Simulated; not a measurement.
# Sn4Se8Ga, a composed functional: a self-consistent calculation at fixed positions

Program: an electronic-structure code (development build), plane waves with its own PAW datasets. The cell is a known structure type with other elements put in, at an estimated volume. It was generated, and needn't be a real material.

## Input

Lengths are in Å, energies in eV and positions fractional. Keys for the starting density, mixing and convergence are left out.

```yaml
crystal:
  lattice:
    - [0.0, 5.244264, 5.244264]
    - [5.244264, 0.0, 5.244264]
    - [5.244264, 5.244264, 0.0]
  atoms:
    - { symbol: Sn, position: [0.603, 0.603, 0.603] }
    - { symbol: Sn, position: [0.191, 0.603, 0.603] }
    - { symbol: Sn, position: [0.603, 0.603, 0.191] }
    - { symbol: Sn, position: [0.603, 0.191, 0.603] }
    - { symbol: Se, position: [0.8655, 0.8655, 0.8655] }
    - { symbol: Se, position: [0.4035, 0.8655, 0.8655] }
    - { symbol: Se, position: [0.8655, 0.8655, 0.4035] }
    - { symbol: Se, position: [0.8655, 0.4035, 0.8655] }
    - { symbol: Se, position: [0.3621, 0.3621, 0.3621] }
    - { symbol: Se, position: [0.9137, 0.3621, 0.3621] }
    - { symbol: Se, position: [0.3621, 0.3621, 0.9137] }
    - { symbol: Se, position: [0.3621, 0.9137, 0.3621] }
    - { symbol: Ga, position: [0.0, 0.0, 0.0] }
kpoints:
  mp_grid: { grid: [3, 3, 3], shift: [0.0, 0.0, 0.0] }
magnetization:
  spin_polarized: false
scf:
  occupations: { method: gaussian, width: 0.0104 }
  lower_state_search: "off"
hamiltonian:
  pseudopotentials: { kind: paw }
  xc: { exchange: r2scan, correlation: pbe }
basis:
  ecutwfc: 500
```

## Result

- Free energy: -71765.8085 eV per cell, -5520.4468 eV per atom (its zero depends on the PAW datasets)
- Energy extrapolated to zero smearing: -71765.8072 eV per cell
- Valence electrons: 197
- k-points at the start of the run: 4
- Spin: not polarised

Electrons near each atom are the smooth valence density's integral over a sphere (radii in Å: Sn 1.40, Se 1.40, Ga 1.40). The spheres may overlap, only waves up to 11 Å⁻¹ are summed, and the values aren't ionic charges.

| Atom | Electrons |
|---|---|
| Sn 1 | 12.39 |
| Sn 2 | 12.39 |
| Sn 3 | 12.39 |
| Sn 4 | 12.39 |
| Se 5 | 15.16 |
| Se 6 | 15.16 |
| Se 7 | 15.16 |
| Se 8 | 15.16 |
| Se 9 | 15.17 |
| Se 10 | 15.17 |
| Se 11 | 15.17 |
| Se 12 | 15.17 |
| Ga 13 | 12.03 |

Long-wave Fourier components of the smooth valence density, as its integral over the cell times exp(-iG·r), in electrons:

| h k l | d, Å | Re | Im |
|---|---|---|---|
| 0 0 1 | 6.056 | -11.3 | 9.03 |
| 0 1 0 | 6.056 | -11.3 | 9.03 |
| 1 0 0 | 6.056 | -11.3 | 9.03 |
| 1 1 1 | 6.056 | -11.3 | -9.03 |
| 0 1 1 | 5.244 | 7.94 | 0.00 |
| 1 0 1 | 5.244 | 7.94 | 0.00 |
| 1 1 0 | 5.244 | 7.94 | 0.00 |
| 0 1 -1 | 3.708 | 14.6 | 0.00 |
| 1 0 -1 | 3.708 | 14.6 | 0.00 |
| 1 1 2 | 3.708 | 14.6 | 0.00 |
| 1 2 1 | 3.708 | 14.6 | 0.00 |
| 1 -1 0 | 3.708 | 14.6 | 0.00 |
| 2 1 1 | 3.708 | 14.6 | 0.00 |
| 0 1 2 | 3.162 | 16.9 | 12.3 |

This state isn't known to be the ground state.
